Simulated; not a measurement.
# MgCu, a composed functional: a self-consistent calculation at fixed positions

Program: an electronic-structure code (development build), plane waves with its own PAW datasets. The cell is a known structure type with other elements put in, then strained and with its atoms displaced. It was generated, and needn't be a real material.

## Input

Lengths are in Å, energies in eV and positions fractional. Keys for the starting density, mixing and convergence are left out.

```yaml
crystal:
  lattice:
    - [3.122461, 0.044437, 0.155135]
    - [0.044437, 2.943254, -0.05882]
    - [0.155135, -0.05882, 3.147171]
  atoms:
    - { symbol: Mg, position: [0.928772, 0.05825, 0.1069] }
    - { symbol: Cu, position: [0.499275, 0.507614, 0.477072], spin: 1.0 }
kpoints:
  mp_grid: { grid: [4, 4, 4], shift: [0, 0, 0] }
magnetization:
  spin_polarized: true
scf:
  occupations: { method: fermi_dirac }
hamiltonian:
  pseudopotentials: { kind: paw }
  xc:
    exchange: pbe
    correlation: pbe
    exx: [{ coeff: 0.331, omega: 0.895 }, { coeff: 0.04 }]
basis:
  ecutwfc: 420
```

## Result

The hybrid ran on the mesh above. Its free energy and density were then corrected to a 6×6×6 mesh, by adding the change that a PBE run showed between the two meshes.

- Free energy: -8547.1168 eV per cell, -4273.5584 eV per atom (its zero depends on the PAW datasets)
- Valence electrons: 29
- k-points at the start of the run: 36
- Spin: collinear, with every site's spin moment under 0.01 μB

Electrons near each atom are the smooth valence density's integral over a sphere (radii in Å: Mg 1.40, Cu 1.40). The spheres may overlap, only waves up to 11 Å⁻¹ are summed, and the values aren't ionic charges.

| Atom | Electrons |
|---|---|
| Mg 1 | 9.45 |
| Cu 2 | 18.69 |

Long-wave Fourier components of the smooth valence density, as its integral over the cell times exp(-iG·r), in electrons:

| h k l | d, Å | Re | Im |
|---|---|---|---|
| 0 0 1 | 3.134 | -9.09 | -6.72 |
| 1 0 0 | 3.110 | -8.36 | 3.11 |
| 0 1 0 | 2.941 | -7.90 | -1.85 |
| 1 0 1 | 2.326 | 18.7 | 0.49 |
| 0 1 -1 | 2.189 | 17.7 | -0.52 |
| 1 1 0 | 2.172 | 18.1 | -0.04 |
| 1 0 -1 | 2.105 | 14.3 | 3.64 |
| 1 -1 0 | 2.103 | 15.9 | 4.89 |
| 0 1 1 | 2.102 | 14.8 | -3.92 |
| 1 -1 1 | 1.830 | -5.02 | -1.29 |
| 1 1 1 | 1.819 | -6.00 | -4.08 |
| 1 1 -1 | 1.753 | -6.17 | 5.51 |
| 1 -1 -1 | 1.673 | -9.23 | 5.95 |
| 0 0 2 | 1.567 | 9.80 | -2.06 |

This state isn't known to be the ground state.
